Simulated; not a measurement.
# Cs4Fe2F12Na2, r2SCAN: a self-consistent calculation at fixed positions

Program: an electronic-structure code (development build), plane waves with its own PAW datasets. The cell is disordered. It was generated, and needn't be a real material.

## Input

Lengths are in Å, energies in eV and positions fractional. Keys for the starting density, mixing and convergence are left out.

```yaml
crystal:
  lattice:
    - [6.919244, -0.206985, 1.977817]
    - [0.837575, 7.462318, 1.080648]
    - [-0.20052, 0.706654, 6.496949]
  atoms:
    - { symbol: Cs, position: [0.887335, 0.930182, 0.725594] }
    - { symbol: Cs, position: [0.588182, 0.483737, 0.146501] }
    - { symbol: Cs, position: [0.195528, 0.354182, 0.955705] }
    - { symbol: Cs, position: [0.325532, 0.904119, 0.282668] }
    - { symbol: Fe, position: [0.54429, 0.149214, 0.551272] }
    - { symbol: Fe, position: [0.883558, 0.256895, 0.366301] }
    - { symbol: F, position: [0.89808, 0.569102, 0.838394] }
    - { symbol: F, position: [0.177262, 0.674546, 0.666728] }
    - { symbol: F, position: [0.560251, 0.431922, 0.758971] }
    - { symbol: F, position: [0.292541, 0.942353, 0.688692] }
    - { symbol: F, position: [0.826365, 0.146356, 0.013644] }
    - { symbol: F, position: [0.740208, 0.841232, 0.385423] }
    - { symbol: F, position: [0.582684, 0.215623, 0.834963] }
    - { symbol: F, position: [0.338439, 0.35048, 0.534646] }
    - { symbol: F, position: [0.514881, 0.015855, 0.868097] }
    - { symbol: F, position: [0.613871, 0.114527, 0.242953] }
    - { symbol: F, position: [0.725396, 0.569417, 0.701182] }
    - { symbol: F, position: [0.321548, 0.560537, 0.516287] }
    - { symbol: Na, position: [0.021401, 0.47161, 0.540406] }
    - { symbol: Na, position: [0.974244, 0.706014, 0.170755] }
kpoints:
  mp_grid: { grid: [3, 3, 3], shift: [0.0, 0.5, 0.5] }
magnetization:
  spin_polarized: false
scf:
  occupations: { method: fermi_dirac }
  lower_state_search: "off"
hamiltonian:
  pseudopotentials: { kind: paw }
  xc: r2scan
basis:
  ecutwfc: 500
```

## Result

- Free energy: -44387.0230 eV per cell, -2219.3512 eV per atom (its zero depends on the PAW datasets)
- Energy extrapolated to zero smearing: -44386.7617 eV per cell
- Valence electrons: 170
- k-points at the start of the run: 14
- Spin: not polarised

Electrons near each atom are the smooth valence density's integral over a sphere (radii in Å: Cs 1.40, Fe 1.40, F 0.96, Na 1.40). The spheres may overlap, only waves up to 11 Å⁻¹ are summed, and the values aren't ionic charges.

| Atom | Electrons |
|---|---|
| Cs 1 | 6.76 |
| Cs 2 | 6.77 |
| Cs 3 | 6.75 |
| Cs 4 | 6.74 |
| Fe 5 | 15.44 |
| Fe 6 | 15.13 |
| F 7 | 6.76 |
| F 8 | 6.72 |
| F 9 | 6.72 |
| F 10 | 6.67 |
| F 11 | 6.67 |
| F 12 | 6.68 |
| F 13 | 6.72 |
| F 14 | 6.78 |
| F 15 | 6.75 |
| F 16 | 6.69 |
| F 17 | 6.69 |
| F 18 | 6.77 |
| Na 19 | 8.48 |
| Na 20 | 8.23 |

Long-wave Fourier components of the smooth valence density, as the integral over the cell of the density times exp(-iG·r), in electrons:

| h k l | d, Å | Re | Im |
|---|---|---|---|
| 0 1 0 | 7.342 | -5.39 | -22.6 |
| 1 0 0 | 6.975 | -10.4 | 19.8 |
| 0 0 1 | 6.185 | -26.7 | 17.0 |
| 0 1 1 | 5.360 | 1.43 | -4.14 |
| 1 0 1 | 5.234 | 13.9 | -3.71 |
| 1 1 0 | 5.221 | -3.72 | 27.4 |
| 1 -1 0 | 4.908 | -33.9 | -12.6 |
| 1 1 1 | 4.836 | -7.38 | -13.7 |
| 0 1 -1 | 4.280 | 7.17 | 14.5 |
| 1 0 -1 | 4.192 | -4.88 | 21.5 |
| 1 -1 1 | 3.853 | 29.5 | -6.50 |
| 1 -1 -1 | 3.836 | -10.7 | -8.75 |
| 0 2 0 | 3.671 | 3.79 | -13.6 |
| 0 2 1 | 3.523 | 8.28 | 20.9 |

This state isn't known to be the ground state. Spin polarisation was switched off, and a magnetic state may lie much lower.
